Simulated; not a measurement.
# YbBiPb, PBE: a self-consistent calculation at fixed positions

Program: an electronic-structure code (development build), plane waves with its own PAW datasets. The cell is a known structure type with other elements put in, then strained and with its atoms displaced. It was generated, and needn't be a real material.

## Input

Lengths are in Å, energies in eV and positions fractional. Keys for the starting density, mixing and convergence are left out.

```yaml
crystal:
  lattice:
    - [-0.036937, 3.662574, 3.507666]
    - [3.445497, -0.034204, 3.504933]
    - [3.473483, 3.687826, -0.062189]
  atoms:
    - { symbol: Yb, position: [0.273058, 0.260909, 0.263197] }
    - { symbol: Bi, position: [0.543146, 0.539819, 0.454262] }
    - { symbol: Pb, position: [0.97219, 0.034231, 0.97461] }
kpoints:
  mp_grid: { grid: [5, 5, 4], shift: [0.5, 0.0, 0.0] }
magnetization:
  spin_polarized: false
scf:
  occupations: { method: fermi_dirac }
  lower_state_search: "off"
hamiltonian:
  pseudopotentials: { kind: paw }
  xc: pbe
basis:
  ecutwfc: 420
```

## Result

- Free energy: -38098.1844 eV per cell, -12699.3948 eV per atom (its zero depends on the PAW datasets)
- Energy extrapolated to zero smearing: -38098.1423 eV per cell
- Valence electrons: 53
- k-points at the start of the run: 51
- Spin: not polarised

Electrons near each atom are the smooth valence density's integral over a sphere (radii in Å: Yb 1.40, Bi 1.40, Pb 1.40). The spheres may overlap, only waves up to 11 Å⁻¹ are summed, and the values aren't ionic charges.

| Atom | Electrons |
|---|---|
| Yb 1 | 22.21 |
| Bi 2 | 12.96 |
| Pb 3 | 12.12 |

Long-wave Fourier components of the smooth valence density, as its integral over the cell times exp(-iG·r), in electrons:

| h k l | d, Å | Re | Im |
|---|---|---|---|
| 0 0 1 | 4.162 | -1.98 | -20.5 |
| 1 0 0 | 4.125 | -3.21 | -14.4 |
| 0 1 0 | 4.116 | -1.83 | -18.6 |
| 1 1 1 | 4.066 | 5.15 | 21.7 |
| 1 0 1 | 3.692 | 0.28 | 7.27 |
| 1 1 0 | 3.537 | -0.78 | -1.19 |
| 0 1 1 | 3.478 | 0.12 | 2.56 |
| 0 1 -1 | 2.575 | 26.3 | -5.43 |
| 1 -1 0 | 2.535 | 26.6 | 1.07 |
| 2 1 1 | 2.533 | 24.7 | -7.59 |
| 1 1 2 | 2.528 | 25.9 | -3.43 |
| 1 0 -1 | 2.503 | 25.9 | -4.15 |
| 1 2 1 | 2.457 | 24.7 | -8.55 |
| 1 0 2 | 2.217 | 3.51 | 13.4 |

This state isn't known to be the ground state.
